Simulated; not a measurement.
# Y2As2O8, r2SCAN: a self-consistent calculation at fixed positions

Program: an electronic-structure code (development build), plane waves with its own PAW datasets. The cell matches entry 1010919 of the Crystallography Open Database, at 1.004 times its volume per atom.

## Input

Lengths are in Å, energies in eV and positions fractional. Keys for the starting density, mixing and convergence are left out.

```yaml
crystal:
  lattice:
    - [-3.450215, 3.450215, 3.139245]
    - [3.450215, -3.450215, 3.139245]
    - [3.450215, 3.450215, -3.139245]
  atoms:
    - { symbol: "Y", position: [0.0, 0.0, 0.0] }
    - { symbol: "Y", position: [0.75, 0.25, 0.5] }
    - { symbol: As, position: [0.5, 0.5, 0.0] }
    - { symbol: As, position: [0.25, 0.75, 0.5] }
    - { symbol: O, position: [0.477, 0.301, 0.176] }
    - { symbol: O, position: [0.051, 0.375, 0.324] }
    - { symbol: O, position: [0.125, 0.301, 0.824] }
    - { symbol: O, position: [0.051, 0.727, 0.676] }
    - { symbol: O, position: [0.273, 0.949, 0.324] }
    - { symbol: O, position: [0.699, 0.523, 0.824] }
    - { symbol: O, position: [0.625, 0.949, 0.676] }
    - { symbol: O, position: [0.699, 0.875, 0.176] }
kpoints:
  mp_grid: { grid: [4, 4, 4], shift: [0.5, 0.5, 0.5] }
magnetization:
  spin_polarized: false
scf:
  occupations: { method: cold, width: 0.0286 }
  lower_state_search: "off"
hamiltonian:
  pseudopotentials: { kind: paw }
  xc: r2scan
basis:
  ecutwfc: 500
```

## Result

- Free energy: -22006.1875 eV per cell, -1833.8490 eV per atom (its zero depends on the PAW datasets)
- Energy extrapolated to zero smearing: -22006.1875 eV per cell
- Valence electrons: 100
- k-points at the start of the run: 11
- Spin: not polarised

Electrons near each atom are the smooth valence density's integral over a sphere (radii in Å: Y 1.40, As 1.40, O 0.95). The spheres may overlap, only waves up to 11 Å⁻¹ are summed, and the values aren't ionic charges.

| Atom | Electrons |
|---|---|
| Y 1 | 9.16 |
| Y 2 | 9.16 |
| As 3 | 16.09 |
| As 4 | 16.09 |
| O 5 | 5.82 |
| O 6 | 5.82 |
| O 7 | 5.82 |
| O 8 | 5.82 |
| O 9 | 5.82 |
| O 10 | 5.82 |
| O 11 | 5.82 |
| O 12 | 5.82 |

Long-wave Fourier components of the smooth valence density, as its integral over the cell times exp(-iG·r), in electrons:

| h k l | d, Å | Re | Im |
|---|---|---|---|
| 0 1 0 | 4.644 | -3.68 | 3.68 |
| 0 1 -1 | 4.644 | -3.68 | -3.68 |
| 1 0 0 | 4.644 | -3.68 | -3.68 |
| 1 0 -1 | 4.644 | -3.68 | 3.68 |
| 1 -1 -1 | 3.450 | 41.1 | 0.00 |
| 1 -1 1 | 3.450 | 41.1 | 0.00 |
| 1 -2 0 | 2.769 | -12.5 | 12.5 |
| 0 1 1 | 2.769 | -12.5 | -12.5 |
| 0 1 -2 | 2.769 | -12.5 | 12.5 |
| 1 0 1 | 2.769 | -12.5 | 12.5 |
| 1 0 -2 | 2.769 | -12.5 | -12.5 |
| 1 -2 1 | 2.769 | -12.5 | -12.5 |
| 2 -1 0 | 2.769 | -12.5 | 12.5 |
| 2 -1 -1 | 2.769 | -12.5 | -12.5 |

This state isn't known to be the ground state.
